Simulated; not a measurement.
# Pr2Hg2, a composed functional: a self-consistent calculation at fixed positions

Program: an electronic-structure code (development build), plane waves with its own PAW datasets. The cell is strained, with displaced atoms. It was generated, and needn't be a real material.

## Input

Lengths are in Å, energies in eV and positions fractional. Keys for the starting density, mixing and convergence are left out.

```yaml
crystal:
  lattice:
    - [7.485698, -0.01369, -0.045662]
    - [-0.006845, 3.683516, 0.021779]
    - [-0.022831, 0.021779, 3.736305]
  atoms:
    - { symbol: Pr, position: [0.242524, 0.503222, 0.445818] }
    - { symbol: Pr, position: [0.749077, 0.523493, 0.520084] }
    - { symbol: Hg, position: [0.988332, 0.019275, 0.999514] }
    - { symbol: Hg, position: [0.489004, 0.988232, 0.999717] }
kpoints:
  mp_grid: { grid: [3, 5, 5], shift: [0.5, 0.0, 0.0] }
magnetization:
  spin_polarized: false
scf:
  occupations: { method: fermi_dirac, width: 0.0725 }
  lower_state_search: "off"
hamiltonian:
  pseudopotentials: { kind: paw }
  xc: { exchange: rpbe, correlation: none }
basis:
  ecutwfc: 420
```

## Result

- Free energy: -41097.4915 eV per cell, -10274.3729 eV per atom (its zero depends on the PAW datasets)
- Energy extrapolated to zero smearing: -41097.1983 eV per cell
- Valence electrons: 66
- k-points at the start of the run: 38
- Spin: not polarised

Electrons near each atom are the smooth valence density's integral over a sphere (radii in Å: Pr 1.40, Hg 1.40). The spheres may overlap, only waves up to 11 Å⁻¹ are summed, and the values aren't ionic charges.

| Atom | Electrons |
|---|---|
| Pr 1 | 10.48 |
| Pr 2 | 10.48 |
| Hg 3 | 18.78 |
| Hg 4 | 18.75 |

Long-wave Fourier components of the smooth valence density, as its integral over the cell times exp(-iG·r), in electrons:

| h k l | d, Å | Re | Im |
|---|---|---|---|
| 1 0 0 | 7.485 | 0.45 | 0.09 |
| 2 0 0 | 3.743 | 14.4 | 3.40 |
| 0 0 1 | 3.736 | 15.2 | -1.46 |
| 0 1 0 | 3.683 | 14.6 | 0.53 |
| 1 0 -1 | 3.359 | 2.74 | -0.19 |
| 1 0 1 | 3.326 | -3.22 | -0.36 |
| 1 -1 0 | 3.310 | 0.29 | 2.74 |
| 1 1 0 | 3.300 | -0.95 | -2.51 |
| 2 0 -1 | 2.660 | 31.2 | 2.62 |
| 0 1 1 | 2.638 | 30.7 | -0.26 |
| 2 -1 0 | 2.630 | 30.6 | 4.86 |
| 2 0 1 | 2.628 | 30.4 | 4.57 |
| 2 1 0 | 2.620 | 30.7 | 2.31 |
| 0 1 -1 | 2.608 | 30.4 | -2.24 |

This state isn't known to be the ground state.
